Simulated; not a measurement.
# SeHo, r2SCAN: a self-consistent calculation at fixed positions

Program: an electronic-structure code (development build), plane waves with its own PAW datasets. The cell is a known structure type with other elements put in, then strained and with its atoms displaced. It was generated, and needn't be a real material.

## Input

Lengths are in Å, energies in eV and positions fractional. Keys for the starting density, mixing and convergence are left out.

```yaml
crystal:
  lattice:
    - [0.149361, 2.873138, 2.873079]
    - [2.858452, 0.05692, 2.965521]
    - [2.909482, 3.016609, 0.005891]
  atoms:
    - { symbol: Se, position: [0.563783, 0.455926, 0.459853] }
    - { symbol: Ho, position: [0.99676, 0.983571, 0.982585] }
kpoints:
  mp_grid: { grid: [6, 5, 5], shift: [0.5, 0.0, 0.5] }
magnetization:
  spin_polarized: false
scf:
  occupations: { method: methfessel_paxton, width: 0.0364 }
hamiltonian:
  pseudopotentials: { kind: paw }
  xc: r2scan
basis:
  ecutwfc: 500
```

## Result

- Free energy: -16810.1548 eV per cell, -8405.0774 eV per atom (its zero depends on the PAW datasets)
- Energy extrapolated to zero smearing: -16810.1541 eV per cell
- Valence electrons: 37
- k-points at the start of the run: 75
- Spin: not polarised

Electrons near each atom are the smooth valence density's integral over a sphere (radii in Å: Se 1.40, Ho 1.40). The spheres may overlap, only waves up to 11 Å⁻¹ are summed, and the values aren't ionic charges.

| Atom | Electrons |
|---|---|
| Se 1 | 15.29 |
| Ho 2 | 19.00 |

Long-wave Fourier components of the smooth valence density, as its integral over the cell times exp(-iG·r), in electrons:

| h k l | d, Å | Re | Im |
|---|---|---|---|
| 1 1 1 | 3.408 | 2.57 | 1.89 |
| 0 0 1 | 3.394 | 3.15 | -1.35 |
| 0 1 0 | 3.314 | 3.20 | -1.70 |
| 1 0 0 | 3.175 | 3.67 | 4.74 |
| 1 1 0 | 2.914 | 23.9 | 0.32 |
| 1 0 1 | 2.910 | 23.8 | 0.14 |
| 0 1 1 | 2.803 | 21.7 | 8.01 |
| 1 1 2 | 2.094 | 16.9 | 6.36 |
| 0 1 -1 | 2.092 | 18.1 | 0.14 |
| 1 2 1 | 2.057 | 16.5 | 6.37 |
| 2 1 1 | 2.027 | 16.9 | 0.28 |
| 1 0 -1 | 1.985 | 15.4 | -5.51 |
| 1 -1 0 | 1.951 | 15.0 | -5.50 |
| 1 0 2 | 1.794 | 1.15 | 1.21 |

This state isn't known to be the ground state.
